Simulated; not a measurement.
# Ba2Ti2O6, PBE +U: a self-consistent calculation at fixed positions

Program: an electronic-structure code (development build), plane waves with its own PAW datasets. The cell matches entry 2100860 of the Crystallography Open Database, at 1.047 times its volume per atom.

## Input

Lengths are in Å, energies in eV and positions fractional. Keys for the starting density, mixing and convergence are left out.

```yaml
crystal:
  lattice:
    - [4.06179246, 4.06179246, 0.0]
    - [0.0, 4.06179246, 4.08027454]
    - [4.06179246, 0.0, 4.08027454]
  atoms:
    - { symbol: Ba, position: [0.0, 0.0, 0.0] }
    - { symbol: Ba, position: [0.5, 0.5, 0.5] }
    - { symbol: Ti, position: [0.25, 0.25, 0.25] }
    - { symbol: Ti, position: [0.75, 0.75, 0.75] }
    - { symbol: O, position: [0.0, 0.5, 0.5] }
    - { symbol: O, position: [0.5, 0.0, 0.0] }
    - { symbol: O, position: [0.0, 0.0, 0.5] }
    - { symbol: O, position: [0.5, 0.5, 0.0] }
    - { symbol: O, position: [0.0, 0.5, 0.0] }
    - { symbol: O, position: [0.5, 0.0, 0.5] }
kpoints:
  mp_grid: { grid: [4, 4, 4], shift: [0.0, 0.5, 0.5] }
magnetization:
  spin_polarized: true
scf:
  occupations: { method: gaussian, width: 0.2917 }
hamiltonian:
  pseudopotentials: { kind: paw }
  xc: pbe
  hubbard:
    projectors: all-electron-ortho-atomic
    sites: [{ species: Ti, l: d, u_eff: 2.5 }]
basis:
  ecutwfc: 420
```

## Result

- Free energy: -20314.6881 eV per cell, -2031.4688 eV per atom (its zero depends on the PAW datasets)
- Energy extrapolated to zero smearing: -20314.6881 eV per cell
- Valence electrons: 80
- k-points at the start of the run: 11
- Spin: collinear, with every site's spin moment under 0.01 μB

Electrons near each atom are the smooth valence density's integral over a sphere (radii in Å: Ba 1.40, Ti 1.40, O 0.95). The spheres may overlap, only waves up to 11 Å⁻¹ are summed, and the values aren't ionic charges.

| Atom | Electrons |
|---|---|
| Ba 1 | 7.41 |
| Ba 2 | 7.41 |
| Ti 3 | 11.37 |
| Ti 4 | 11.37 |
| O 5 | 5.68 |
| O 6 | 5.68 |
| O 7 | 5.69 |
| O 8 | 5.69 |
| O 9 | 5.69 |
| O 10 | 5.69 |

Long-wave Fourier components of the smooth valence density, as its integral over the cell times exp(-iG·r), in electrons:

| h k l | d, Å | Re | Im |
|---|---|---|---|
| 0 1 1 | 4.080 | -17.0 | 0.00 |
| 1 0 1 | 4.062 | -17.0 | 0.00 |
| 1 1 0 | 4.062 | -17.0 | 0.00 |
| 1 0 -1 | 2.879 | 11.2 | 0.00 |
| 1 1 2 | 2.879 | 11.2 | 0.00 |
| 1 2 1 | 2.879 | 11.2 | 0.00 |
| 1 -1 0 | 2.879 | 11.2 | 0.00 |
| 0 1 -1 | 2.872 | 11.2 | 0.00 |
| 2 1 1 | 2.872 | 11.2 | 0.00 |
| 0 0 2 | 2.349 | 14.5 | 0.00 |
| 0 2 0 | 2.349 | 14.5 | 0.00 |
| 2 0 0 | 2.349 | 14.5 | 0.00 |
| 2 2 2 | 2.349 | 14.5 | 0.00 |
| 0 2 2 | 2.040 | 30.5 | 0.00 |

This state isn't known to be the ground state.
